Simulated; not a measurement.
# Ru3GaAl4, PBE +U: a self-consistent calculation at fixed positions

Program: an electronic-structure code (development build), plane waves with its own PAW datasets. The cell is a crystal's, with a point defect. It was generated, and needn't be a real material.

## Input

Lengths are in Å, energies in eV and positions fractional. Keys for the starting density, mixing and convergence are left out.

```yaml
crystal:
  lattice:
    - [3.241122, 3.287023, -2.988291]
    - [-3.040837, 3.018997, 2.920549]
    - [3.198157, 0.066272, 3.011598]
  atoms:
    - { symbol: Ru, position: [0.266173, 0.288486, 0.51338] }
    - { symbol: Ru, position: [0.714195, 0.794952, 0.512837] }
    - { symbol: Ru, position: [0.497011, 0.024378, 0.056642] }
    - { symbol: Ga, position: [0.987501, 0.450733, 0.996632] }
    - { symbol: Al, position: [0.992621, 0.989094, 0.006952] }
    - { symbol: Al, position: [0.516358, 0.470089, 0.050789] }
    - { symbol: Al, position: [0.770956, 0.255475, 0.513922] }
    - { symbol: Al, position: [0.329511, 0.811079, 0.477059] }
kpoints:
  mp_grid: { grid: [4, 4, 4], shift: [0.0, 0.5, 0.5] }
magnetization:
  spin_polarized: false
scf:
  occupations: { method: fermi_dirac }
  lower_state_search: "off"
hamiltonian:
  pseudopotentials: { kind: paw }
  xc: pbe
  hubbard:
    projectors: all-electron-ortho-atomic
    sites: [{ species: Ru, l: d, u_eff: 3.99 }]
basis:
  ecutwfc: 420
```

## Result

- Free energy: -23559.9032 eV per cell, -2944.9879 eV per atom (its zero depends on the PAW datasets)
- Energy extrapolated to zero smearing: -23559.8469 eV per cell
- Valence electrons: 73
- k-points at the start of the run: 32
- Spin: not polarised

Electrons near each atom are the smooth valence density's integral over a sphere (radii in Å: Ru 1.40, Ga 1.40, Al 1.40). The spheres may overlap, only waves up to 11 Å⁻¹ are summed, and the values aren't ionic charges.

| Atom | Electrons |
|---|---|
| Ru 1 | 15.32 |
| Ru 2 | 15.51 |
| Ru 3 | 15.56 |
| Ga 4 | 12.23 |
| Al 5 | 2.19 |
| Al 6 | 2.53 |
| Al 7 | 2.50 |
| Al 8 | 2.96 |

Eigenvalues of the Hubbard occupation matrices (for one spin):

- Ru 1 4d: 0.65 0.70 0.82 0.85 0.86
- Ru 2 4d: 0.68 0.71 0.84 0.84 0.88
- Ru 3 4d: 0.62 0.73 0.85 0.86 0.87

Long-wave Fourier components of the smooth valence density, as its integral over the cell times exp(-iG·r), in electrons:

| h k l | d, Å | Re | Im |
|---|---|---|---|
| 1 0 0 | 5.230 | -7.36 | 0.84 |
| 0 1 0 | 4.940 | 3.68 | -5.88 |
| 0 0 1 | 4.384 | -2.67 | -2.75 |
| 1 -1 0 | 4.298 | 0.55 | 8.05 |
| 1 0 1 | 3.461 | 3.18 | 4.88 |
| 0 1 -1 | 3.300 | 0.40 | -0.71 |
| 1 0 -1 | 3.267 | 3.53 | -3.14 |
| 0 1 1 | 3.258 | -0.33 | -8.05 |
| 1 -1 1 | 3.164 | -36.4 | -1.62 |
| 1 1 0 | 3.148 | -36.3 | 1.40 |
| 1 -1 -1 | 2.982 | -32.7 | -10.5 |
| 2 -1 0 | 2.669 | -5.24 | 0.77 |
| 2 0 0 | 2.615 | 1.02 | -0.09 |
| 1 1 1 | 2.590 | 0.99 | -3.78 |

This state isn't known to be the ground state.
